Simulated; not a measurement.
# Cu5MoSe6, r2SCAN: a self-consistent calculation at fixed positions

Program: an electronic-structure code (development build), plane waves with its own PAW datasets. The cell is a crystal's, with a point defect. It was generated, and needn't be a real material.

## Input

Lengths are in Å, energies in eV and positions fractional. Keys for the starting density, mixing and convergence are left out.

```yaml
crystal:
  lattice:
    - [3.94462, 0.008679, 0.004637]
    - [-1.964794, 3.444686, -0.002967]
    - [0.020311, -0.00328, 17.409979]
  atoms:
    - { symbol: Cu, position: [0.356108, 0.67859, 0.742218] }
    - { symbol: Cu, position: [0.691044, 0.26999, 0.258938] }
    - { symbol: Cu, position: [0.375434, 0.654828, 0.104601] }
    - { symbol: Cu, position: [0.63823, 0.363903, 0.600348] }
    - { symbol: Cu, position: [0.225905, 0.60534, 0.40396] }
    - { symbol: Mo, position: [0.69429, 0.351589, 0.896992] }
    - { symbol: Se, position: [0.34283, 0.680805, 0.230653] }
    - { symbol: Se, position: [0.723438, 0.344051, 0.757739] }
    - { symbol: Se, position: [0.974363, 0.032507, 0.073593] }
    - { symbol: Se, position: [0.059419, 0.045176, 0.561344] }
    - { symbol: Se, position: [0.001843, 0.015672, 0.437234] }
    - { symbol: Se, position: [0.023764, 0.034429, 0.939497] }
kpoints:
  mp_grid: { grid: [5, 5, 1], shift: [0.0, 0.0, 0.5] }
magnetization:
  spin_polarized: false
scf:
  occupations: { method: fermi_dirac }
  lower_state_search: "off"
hamiltonian:
  pseudopotentials: { kind: paw }
  xc: r2scan
basis:
  ecutwfc: 500
```

## Result

- Free energy: -70990.4325 eV per cell, -5915.8694 eV per atom (its zero depends on the PAW datasets)
- Energy extrapolated to zero smearing: -70990.3324 eV per cell
- Valence electrons: 205
- k-points at the start of the run: 13
- Spin: not polarised

Electrons near each atom are the smooth valence density's integral over a sphere (radii in Å: Cu 1.40, Mo 1.40, Se 1.40). The spheres may overlap, only waves up to 11 Å⁻¹ are summed, and the values aren't ionic charges.

| Atom | Electrons |
|---|---|
| Cu 1 | 18.69 |
| Cu 2 | 18.73 |
| Cu 3 | 19.06 |
| Cu 4 | 18.67 |
| Cu 5 | 18.71 |
| Mo 6 | 12.85 |
| Se 7 | 15.44 |
| Se 8 | 15.41 |
| Se 9 | 15.37 |
| Se 10 | 15.50 |
| Se 11 | 15.51 |
| Se 12 | 15.54 |

Long-wave Fourier components of the smooth valence density, as its integral over the cell times exp(-iG·r), in electrons:

| h k l | d, Å | Re | Im |
|---|---|---|---|
| 0 0 1 | 17.410 | -4.57 | -4.05 |
| 0 0 2 | 8.705 | -4.37 | -9.04 |
| 0 0 3 | 5.803 | -5.68 | -7.66 |
| 0 0 4 | 4.353 | 5.12 | 2.23 |
| 0 0 5 | 3.482 | 5.30 | 3.84 |
| 0 1 0 | 3.449 | -10.3 | -6.35 |
| 1 0 0 | 3.431 | 0.74 | -6.39 |
| 1 -1 0 | 3.418 | -10.1 | 16.6 |
| 0 1 -1 | 3.384 | -9.62 | 11.0 |
| 0 1 1 | 3.383 | 22.4 | 2.38 |
| 1 0 1 | 3.367 | -23.5 | 1.25 |
| 1 0 -1 | 3.365 | 14.1 | 7.20 |
| 1 -1 1 | 3.355 | 31.6 | 22.2 |
| 1 -1 -1 | 3.352 | -23.5 | 7.22 |

This state isn't known to be the ground state.
